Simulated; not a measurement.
# La2Se3, PBE: a self-consistent calculation at fixed positions

Program: an electronic-structure code (development build), plane waves with its own PAW datasets. The cell is a known structure type with other elements put in, at an estimated volume. It was generated, and needn't be a real material.

## Input

Lengths are in Å, energies in eV and positions fractional. Keys for the starting density, mixing and convergence are left out.

```yaml
crystal:
  lattice:
    - [2.116212, 3.665383, 0.0]
    - [-2.116212, 3.665383, 0.0]
    - [-2.116212, 1.221791, 10.02196]
  atoms:
    - { symbol: La, position: [0.718, 0.564, 0.154] }
    - { symbol: Se, position: [0.818, 0.364, 0.454] }
    - { symbol: Se, position: [0.525, 0.95, 0.575] }
    - { symbol: La, position: [0.242, 0.516, 0.726] }
    - { symbol: Se, position: [0.0, 0.0, 0.0] }
kpoints:
  mp_grid: { grid: [5, 5, 2], shift: [0.0, 0.0, 0.5] }
magnetization:
  spin_polarized: false
scf:
  occupations: { method: fermi_dirac, width: 0.0503 }
  lower_state_search: "off"
hamiltonian:
  pseudopotentials: { kind: paw }
  xc: pbe
basis:
  ecutwfc: 420
```

## Result

- Free energy: -28911.5841 eV per cell, -5782.3168 eV per atom (its zero depends on the PAW datasets)
- Energy extrapolated to zero smearing: -28911.5552 eV per cell
- Valence electrons: 70
- k-points at the start of the run: 15
- Spin: not polarised

Electrons near each atom are the smooth valence density's integral over a sphere (radii in Å: La 1.40, Se 1.40). The spheres may overlap, only waves up to 11 Å⁻¹ are summed, and the values aren't ionic charges.

| Atom | Electrons |
|---|---|
| La 1 | 8.24 |
| Se 2 | 14.95 |
| Se 3 | 15.17 |
| La 4 | 8.25 |
| Se 5 | 15.12 |

Long-wave Fourier components of the smooth valence density, as its integral over the cell times exp(-iG·r), in electrons:

| h k l | d, Å | Re | Im |
|---|---|---|---|
| 0 0 1 | 10.022 | -9.04 | 4.21 |
| 0 0 2 | 5.011 | 23.9 | -12.5 |
| 1 0 0 | 3.638 | 4.46 | 12.9 |
| 0 1 1 | 3.638 | 4.46 | 12.9 |
| 1 1 0 | 3.638 | 4.46 | -12.9 |
| 1 0 -1 | 3.561 | 5.73 | -2.66 |
| 0 1 0 | 3.561 | 5.74 | -2.66 |
| 1 1 1 | 3.561 | 5.73 | 2.66 |
| 0 0 3 | 3.341 | 0.31 | -2.99 |
| 1 0 1 | 3.295 | 27.1 | -14.0 |
| 0 1 2 | 3.295 | 27.1 | -14.0 |
| 1 1 -1 | 3.295 | 27.1 | 14.0 |
| 1 0 -2 | 3.130 | 10.2 | -0.16 |
| 0 1 -1 | 3.130 | 10.2 | -0.17 |

This state isn't known to be the ground state.
